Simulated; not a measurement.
# N2Ti2I2, a composed functional: a self-consistent calculation at fixed positions

Program: an electronic-structure code (development build), plane waves with its own PAW datasets. The cell is strained, with displaced atoms. It was generated, and needn't be a real material.

## Input

Lengths are in Å, energies in eV and positions fractional. Keys for the starting density, mixing and convergence are left out.

```yaml
crystal:
  lattice:
    - [3.986691, -0.01035, 0.046628]
    - [-0.009231, 3.522279, -0.024374]
    - [0.10595, -0.062095, 8.760777]
  atoms:
    - { symbol: "N", position: [0.004588, 0.989557, 0.97158] }
    - { symbol: "N", position: [0.504846, 0.483759, 0.034487] }
    - { symbol: Ti, position: [0.014033, 0.494236, 0.083244] }
    - { symbol: Ti, position: [0.502585, 0.002674, 0.915819] }
    - { symbol: I, position: [0.016132, 0.005043, 0.315455] }
    - { symbol: I, position: [0.496395, 0.498436, 0.680394] }
kpoints:
  mp_grid: { grid: [5, 5, 2], shift: [0.5, 0.5, 0.5] }
magnetization:
  spin_polarized: false
scf:
  occupations: { method: fermi_dirac }
  lower_state_search: "off"
hamiltonian:
  pseudopotentials: { kind: paw }
  xc: { exchange: { slater: 0.51, b88: 0.49 }, correlation: lyp }
basis:
  ecutwfc: 420
```

## Result

- Free energy: -20509.2511 eV per cell, -3418.2085 eV per atom (its zero depends on the PAW datasets)
- Energy extrapolated to zero smearing: -20509.2508 eV per cell
- Valence electrons: 68
- k-points at the start of the run: 25
- Spin: not polarised

Electrons near each atom are the smooth valence density's integral over a sphere (radii in Å: N 1.02, Ti 1.40, I 1.40). The spheres may overlap, only waves up to 11 Å⁻¹ are summed, and the values aren't ionic charges.

| Atom | Electrons |
|---|---|
| N 1 | 4.95 |
| N 2 | 4.94 |
| Ti 3 | 11.55 |
| Ti 4 | 11.45 |
| I 5 | 15.18 |
| I 6 | 15.17 |

Long-wave Fourier components of the smooth valence density, as its integral over the cell times exp(-iG·r), in electrons:

| h k l | d, Å | Re | Im |
|---|---|---|---|
| 0 0 1 | 8.758 | 15.6 | -0.30 |
| 0 0 2 | 4.379 | -0.39 | -0.70 |
| 1 0 0 | 3.986 | -0.08 | -2.17 |
| 1 0 1 | 3.661 | -0.90 | -28.0 |
| 1 0 -1 | 3.596 | 1.55 | 27.8 |
| 0 1 0 | 3.522 | 0.01 | -1.05 |
| 0 1 -1 | 3.284 | 0.70 | 10.4 |
| 0 1 1 | 3.252 | -0.15 | -10.9 |
| 1 0 2 | 2.983 | -0.20 | 5.73 |
| 0 0 3 | 2.919 | 24.4 | 0.41 |
| 1 0 -2 | 2.913 | -0.18 | -4.45 |
| 0 1 -2 | 2.763 | -0.14 | -28.3 |
| 0 1 2 | 2.726 | -0.50 | 27.9 |
| 1 -1 0 | 2.646 | 11.2 | -0.42 |

This state isn't known to be the ground state.
